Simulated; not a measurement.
# Er4Si4, PBE +U: a self-consistent calculation at fixed positions

Program: an electronic-structure code (development build), plane waves with its own PAW datasets. The cell matches entry 2310466 of the Crystallography Open Database, at 1.046 times its volume per atom.

## Input

Lengths are in Å, energies in eV and positions fractional. Keys for the starting density, mixing and convergence are left out.

```yaml
crystal:
  lattice:
    - [4.25392845, 0.0, 0.0]
    - [0.0, 10.50791394, 0.0]
    - [0.0, 0.0, -3.83767292]
  atoms:
    - { symbol: Er, position: [0.0, 0.1401, 0.75], spin: 3.0 }
    - { symbol: Er, position: [0.5, 0.6401, 0.75], spin: 3.0 }
    - { symbol: Er, position: [0.0, 0.8599, 0.25], spin: 3.0 }
    - { symbol: Er, position: [0.5, 0.3599, 0.25], spin: 3.0 }
    - { symbol: Si, position: [0.0, 0.4326, 0.75], spin: 0.0 }
    - { symbol: Si, position: [0.5, 0.9326, 0.75], spin: 0.0 }
    - { symbol: Si, position: [0.0, 0.5674, 0.25], spin: 0.0 }
    - { symbol: Si, position: [0.5, 0.0674, 0.25], spin: 0.0 }
kpoints:
  mp_grid: { grid: [4, 2, 5], shift: [0.0, 0.5, 0.5] }
magnetization:
  spin_polarized: true
scf:
  occupations: { method: fermi_dirac, width: 0.0133 }
hamiltonian:
  pseudopotentials: { kind: paw }
  xc: pbe
  hubbard:
    projectors: all-electron-ortho-atomic
    sites: [{ species: Er, l: f, u_eff: 5.47 }]
basis:
  ecutwfc: 420
```

## Result

- Free energy: -50895.4204 eV per cell, -6361.9275 eV per atom (its zero depends on the PAW datasets)
- Energy extrapolated to zero smearing: -50895.4184 eV per cell
- Valence electrons: 104
- k-points at the start of the run: 20 (the crystal's symmetry wasn't imposed)
- Spin: collinear
- Total spin moment of the cell: about 12.6 μB

Electrons near each atom are the smooth valence density's integral over a sphere (radii in Å: Er 1.40, Si 1.40). The spheres may overlap, only waves up to 11 Å⁻¹ are summed, and the values aren't ionic charges. The spin moments are the program's own, from other spheres that don't overlap.

| Atom | Electrons | Spin moment, μB |
|---|---|---|
| Er 1 | 19.85 | 3.06 |
| Er 2 | 19.85 | 3.06 |
| Er 3 | 19.85 | 3.06 |
| Er 4 | 19.85 | 3.06 |
| Si 5 | 3.53 | -0.01 |
| Si 6 | 3.53 | -0.01 |
| Si 7 | 3.53 | -0.01 |
| Si 8 | 3.53 | -0.01 |

Long-wave Fourier components of the smooth valence density, as its integral over the cell times exp(-iG·r), in electrons:

| h k l | d, Å | Re | Im |
|---|---|---|---|
| 0 2 0 | 5.254 | -6.95 | 0.00 |
| 1 1 0 | 3.943 | 35.6 | 0.00 |
| 1 -1 0 | 3.943 | 35.6 | 0.00 |
| 0 2 1 | 3.099 | 53.8 | 0.00 |
| 0 2 -1 | 3.099 | -53.8 | 0.00 |
| 1 1 1 | 2.750 | 42.8 | 0.00 |
| 1 1 -1 | 2.750 | -42.8 | 0.00 |
| 1 -1 1 | 2.750 | -42.8 | 0.00 |
| 1 -1 -1 | 2.750 | 42.8 | 0.00 |
| 1 3 0 | 2.704 | -47.4 | 0.00 |
| 1 -3 0 | 2.704 | -47.4 | 0.00 |
| 0 4 0 | 2.627 | -48.8 | 0.00 |
| 1 3 1 | 2.210 | 22.2 | 0.00 |
| 1 3 -1 | 2.210 | -22.2 | 0.00 |

This state isn't known to be the ground state. An open f shell has many self-consistent states, and a run often ends in a higher one.
